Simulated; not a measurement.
# FP, r2SCAN50: a self-consistent calculation at fixed positions

Program: an electronic-structure code (development build), plane waves with its own PAW datasets. The system is an isolated atom, molecule or cluster in a periodic box.

## Input

Lengths are in Å, energies in eV and positions fractional. Keys for the starting density, mixing and convergence are left out.

```yaml
crystal:
  lattice:
    - [10.305686, 0.0, 0.0]
    - [0.0, 10.305686, 0.0]
    - [0.0, 0.0, 10.305686]
  atoms:
    - { symbol: F, position: [0.5, 0.5, 0.413240505], spin: 1.0 }
    - { symbol: P, position: [0.5, 0.5, 0.586759495], spin: 1.0 }
kpoints:
  mp_grid: { grid: [1, 1, 1], shift: [0, 0, 0] }
magnetization:
  spin_polarized: true
scf:
  occupations: { method: fermi_dirac, width: 0.0563 }
hamiltonian:
  pseudopotentials: { kind: paw }
  xc: r2scan50
basis:
  ecutwfc: 500
```

## Result

- Free energy: -1564.9770 eV per cell, -782.4885 eV per atom (its zero depends on the PAW datasets)
- Valence electrons: 12
- k-points at the start of the run: 1
- Spin: collinear
- Total spin moment of the cell: about 2.0 μB

Electrons near each atom are the smooth valence density's integral over a sphere (radii in Å: F 0.96, P 1.39). The spheres may overlap, only waves up to 11 Å⁻¹ are summed, and the values aren't ionic charges. The spin moments are the program's own, from other spheres that don't overlap.

| Atom | Electrons | Spin moment, μB |
|---|---|---|
| F 1 | 6.72 | 0.10 |
| P 2 | 4.17 | 0.44 |

Long-wave Fourier components of the smooth valence density, as its integral over the cell times exp(-iG·r), in electrons:

| h k l | d, Å | Re | Im |
|---|---|---|---|
| 0 0 1 | 10.306 | -9.73 | -1.40 |
| 0 1 0 | 10.306 | -11.4 | 0.00 |
| 1 0 0 | 10.306 | -11.4 | 0.00 |
| 0 1 1 | 7.287 | 9.25 | 1.52 |
| 0 1 -1 | 7.287 | 9.25 | -1.52 |
| 1 0 1 | 7.287 | 9.25 | 1.52 |
| 1 0 -1 | 7.287 | 9.25 | -1.52 |
| 1 1 0 | 7.287 | 10.8 | 0.00 |
| 1 -1 0 | 7.287 | 10.8 | 0.00 |
| 1 1 1 | 5.950 | -8.81 | -1.62 |
| 1 1 -1 | 5.950 | -8.81 | 1.62 |
| 1 -1 1 | 5.950 | -8.81 | -1.62 |
| 1 -1 -1 | 5.950 | -8.81 | 1.62 |
| 0 0 2 | 5.153 | 4.46 | 2.83 |

This state isn't known to be the ground state.
